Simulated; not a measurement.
# NCuGa3, LDA: a self-consistent calculation at fixed positions

Program: an electronic-structure code (development build), plane waves with its own PAW datasets. The cell is a crystal's, with a point defect. It was generated, and needn't be a real material.

## Input

Lengths are in Å, energies in eV and positions fractional. Keys for the starting density, mixing and convergence are left out.

```yaml
crystal:
  lattice:
    - [-0.007376, 3.881467, -0.010203]
    - [3.841667, -0.007376, 2.4e-05]
    - [1.917115, 1.950091, -4.851403]
  atoms:
    - { symbol: "N", position: [0.139791, 0.161264, 0.745603] }
    - { symbol: Cu, position: [0.441657, 0.482175, 0.990971] }
    - { symbol: Ga, position: [0.842203, 0.34555, 0.261131] }
    - { symbol: Ga, position: [0.39852, 0.899479, 0.242138] }
    - { symbol: Ga, position: [0.742148, 0.725986, 0.481696] }
kpoints:
  mp_grid: { grid: [5, 5, 4], shift: [0.0, 0.5, 0.5] }
magnetization:
  spin_polarized: false
scf:
  occupations: { method: fermi_dirac, width: 0.0354 }
  lower_state_search: "off"
hamiltonian:
  pseudopotentials: { kind: paw }
  xc: lda
basis:
  ecutwfc: 420
```

## Result

- Free energy: -18043.4421 eV per cell, -3608.6884 eV per atom (its zero depends on the PAW datasets)
- Energy extrapolated to zero smearing: -18043.4379 eV per cell
- Valence electrons: 63
- k-points at the start of the run: 50
- Spin: not polarised

Electrons near each atom are the smooth valence density's integral over a sphere (radii in Å: N 1.02, Cu 1.40, Ga 1.40). The spheres may overlap, only waves up to 11 Å⁻¹ are summed, and the values aren't ionic charges.

| Atom | Electrons |
|---|---|
| N 1 | 4.21 |
| Cu 2 | 18.89 |
| Ga 3 | 12.66 |
| Ga 4 | 12.66 |
| Ga 5 | 12.73 |

Long-wave Fourier components of the smooth valence density, as its integral over the cell times exp(-iG·r), in electrons:

| h k l | d, Å | Re | Im |
|---|---|---|---|
| 0 0 1 | 4.846 | 5.61 | -18.0 |
| 1 0 1 | 3.610 | -8.14 | -12.0 |
| 1 0 0 | 3.597 | -15.2 | 3.79 |
| 0 1 1 | 3.571 | -11.1 | -11.6 |
| 0 1 0 | 3.571 | -12.6 | 2.47 |
| 1 -1 0 | 2.736 | 7.79 | 2.79 |
| 1 1 1 | 2.725 | 6.52 | 8.36 |
| 1 0 2 | 2.490 | -15.2 | 3.06 |
| 1 0 -1 | 2.477 | -17.8 | -16.6 |
| 0 1 2 | 2.473 | -18.0 | 7.33 |
| 0 1 -1 | 2.473 | -12.6 | -7.58 |
| 0 0 2 | 2.423 | 2.14 | 3.50 |
| 1 -1 1 | 2.386 | 3.95 | 21.9 |
| 1 1 2 | 2.379 | 3.86 | 21.5 |

This state isn't known to be the ground state.
